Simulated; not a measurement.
# Ag2Na2Pt4H8, a composed functional: a self-consistent calculation at fixed positions

Program: an electronic-structure code (development build), plane waves with its own PAW datasets. The cell is disordered. It was generated, and needn't be a real material.

## Input

Lengths are in Å, energies in eV and positions fractional. Keys for the starting density, mixing and convergence are left out.

```yaml
crystal:
  lattice:
    - [6.316841, -0.554174, 0.858158]
    - [-1.243997, 6.64824, -1.528704]
    - [1.587149, -0.380433, 6.255244]
  atoms:
    - { symbol: Ag, position: [0.397745, 0.274948, 0.640642] }
    - { symbol: Ag, position: [0.488963, 0.185225, 0.98977] }
    - { symbol: Na, position: [0.031914, 0.203704, 0.404185] }
    - { symbol: Na, position: [0.478817, 0.602352, 0.37648] }
    - { symbol: Pt, position: [0.828221, 0.606872, 0.614513] }
    - { symbol: Pt, position: [0.95737, 0.40663, 0.917504] }
    - { symbol: Pt, position: [0.632483, 0.001761, 0.228867] }
    - { symbol: Pt, position: [0.203331, 0.794909, 0.101381] }
    - { symbol: H, position: [0.642338, 0.515433, 0.965115] }
    - { symbol: H, position: [0.6848, 0.730173, 0.971318] }
    - { symbol: H, position: [0.433268, 0.938165, 0.680749] }
    - { symbol: H, position: [0.947395, 0.441894, 0.262713] }
    - { symbol: H, position: [0.828645, 0.696291, 0.079525] }
    - { symbol: H, position: [0.129493, 0.069558, 0.968469] }
    - { symbol: H, position: [0.428341, 0.618422, 0.792662] }
    - { symbol: H, position: [0.167191, 0.645851, 0.729153] }
kpoints:
  mp_grid: { grid: [3, 3, 3], shift: [0.5, 0.5, 0.5] }
magnetization:
  spin_polarized: false
scf:
  occupations: { method: fermi_dirac }
  lower_state_search: "off"
hamiltonian:
  pseudopotentials: { kind: paw }
  xc: { exchange: pbe, correlation: none }
total_charge: -1
basis:
  ecutwfc: 420
```

## Result

- Free energy: -67669.8462 eV per cell, -4229.3654 eV per atom (its zero depends on the PAW datasets)
- Energy extrapolated to zero smearing: -67669.7400 eV per cell
- Valence electrons: 137
- k-points at the start of the run: 14
- Spin: not polarised

Electrons near each atom are the smooth valence density's integral over a sphere (radii in Å: Ag 1.40, Na 1.40, Pt 1.40, H 0.66). The spheres may overlap, only waves up to 11 Å⁻¹ are summed, and the values aren't ionic charges.

| Atom | Electrons |
|---|---|
| Ag 1 | 17.94 |
| Ag 2 | 18.00 |
| Na 3 | 8.30 |
| Na 4 | 8.28 |
| Pt 5 | 16.65 |
| Pt 6 | 16.70 |
| Pt 7 | 16.71 |
| Pt 8 | 16.64 |
| H 9 | 0.55 |
| H 10 | 0.57 |
| H 11 | 0.53 |
| H 12 | 0.55 |
| H 13 | 0.52 |
| H 14 | 0.52 |
| H 15 | 0.52 |
| H 16 | 0.52 |

Long-wave Fourier components of the smooth valence density, as its integral over the cell times exp(-iG·r), in electrons:

| h k l | d, Å | Re | Im |
|---|---|---|---|
| 0 1 0 | 6.458 | -7.03 | -16.6 |
| 0 0 1 | 5.826 | 13.2 | -1.03 |
| 1 0 0 | 5.813 | -14.2 | 0.98 |
| 1 0 1 | 4.972 | 0.50 | -0.85 |
| 0 1 -1 | 4.928 | -3.95 | 25.4 |
| 1 -1 1 | 4.892 | -12.2 | 5.95 |
| 1 -1 0 | 4.811 | -17.8 | -21.5 |
| 1 1 0 | 3.954 | -24.0 | 7.82 |
| 0 1 1 | 3.901 | 27.4 | -28.6 |
| 1 0 -1 | 3.588 | 0.46 | -12.0 |
| 1 1 1 | 3.389 | 3.02 | -10.6 |
| 1 -2 1 | 3.314 | 16.6 | -1.50 |
| 0 2 0 | 3.229 | -15.7 | -11.9 |
| 1 -1 2 | 3.173 | -38.1 | -20.3 |

This state isn't known to be the ground state.
